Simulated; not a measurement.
# GaO2CuMg2Ag2, r2SCAN: a self-consistent calculation at fixed positions

Program: an electronic-structure code (development build), plane waves with its own PAW datasets. The cell is a stack of two films. It was generated, and needn't be a real material.

## Input

Lengths are in Å, energies in eV and positions fractional. Keys for the starting density, mixing and convergence are left out.

```yaml
crystal:
  lattice:
    - [3.241856, 0.013021, 0.016969]
    - [0.796457, 3.027076, -0.058229]
    - [0.068762, -0.270094, 12.808149]
  atoms:
    - { symbol: Ga, position: [0.374201, 0.946962, 0.128899] }
    - { symbol: O, position: [0.016226, 0.586577, 0.063796] }
    - { symbol: O, position: [0.703938, 0.270244, 0.193191] }
    - { symbol: Cu, position: [0.737433, 0.241135, 0.327655] }
    - { symbol: Mg, position: [0.578454, 0.142015, 0.612885] }
    - { symbol: Mg, position: [0.548835, 0.131688, 0.911089] }
    - { symbol: Ag, position: [0.054247, 0.681272, 0.473155] }
    - { symbol: Ag, position: [0.080979, 0.671865, 0.764498] }
kpoints:
  mp_grid: { grid: [6, 6, 2], shift: [0.5, 0.5, 0.0] }
magnetization:
  spin_polarized: false
scf:
  occupations: { method: fermi_dirac }
  lower_state_search: "off"
hamiltonian:
  pseudopotentials: { kind: paw }
  xc: r2scan
basis:
  ecutwfc: 500
```

## Result

- Free energy: -30617.7322 eV per cell, -3827.2165 eV per atom (its zero depends on the PAW datasets)
- Energy extrapolated to zero smearing: -30617.7043 eV per cell
- Valence electrons: 102
- k-points at the start of the run: 36
- Spin: not polarised

Electrons near each atom are the smooth valence density's integral over a sphere (radii in Å: Ga 1.40, O 0.95, Cu 1.40, Mg 1.40, Ag 1.40). The spheres may overlap, only waves up to 11 Å⁻¹ are summed, and the values aren't ionic charges.

| Atom | Electrons |
|---|---|
| Ga 1 | 12.37 |
| O 2 | 5.61 |
| O 3 | 5.79 |
| Cu 4 | 18.95 |
| Mg 5 | 9.04 |
| Mg 6 | 8.83 |
| Ag 7 | 18.11 |
| Ag 8 | 18.12 |

Long-wave Fourier components of the smooth valence density, as its integral over the cell times exp(-iG·r), in electrons:

| h k l | d, Å | Re | Im |
|---|---|---|---|
| 0 0 1 | 12.799 | -8.27 | -6.67 |
| 0 0 2 | 6.400 | -6.29 | 3.28 |
| 0 0 3 | 4.266 | -8.50 | -14.8 |
| 0 0 4 | 3.200 | -3.25 | -6.09 |
| 1 0 0 | 3.131 | 6.20 | 7.12 |
| 1 0 1 | 3.056 | 2.44 | -0.85 |
| 1 0 -1 | 3.027 | -26.1 | -13.8 |
| 0 1 0 | 3.022 | 2.80 | -1.72 |
| 0 1 -1 | 2.969 | 23.7 | 3.40 |
| 0 1 1 | 2.914 | -9.64 | -5.27 |
| 1 0 2 | 2.836 | -10.2 | 0.96 |
| 1 0 -2 | 2.790 | 13.2 | -16.2 |
| 0 1 -2 | 2.778 | -6.54 | 16.6 |
| 0 1 2 | 2.689 | 7.50 | 2.11 |

This state isn't known to be the ground state.
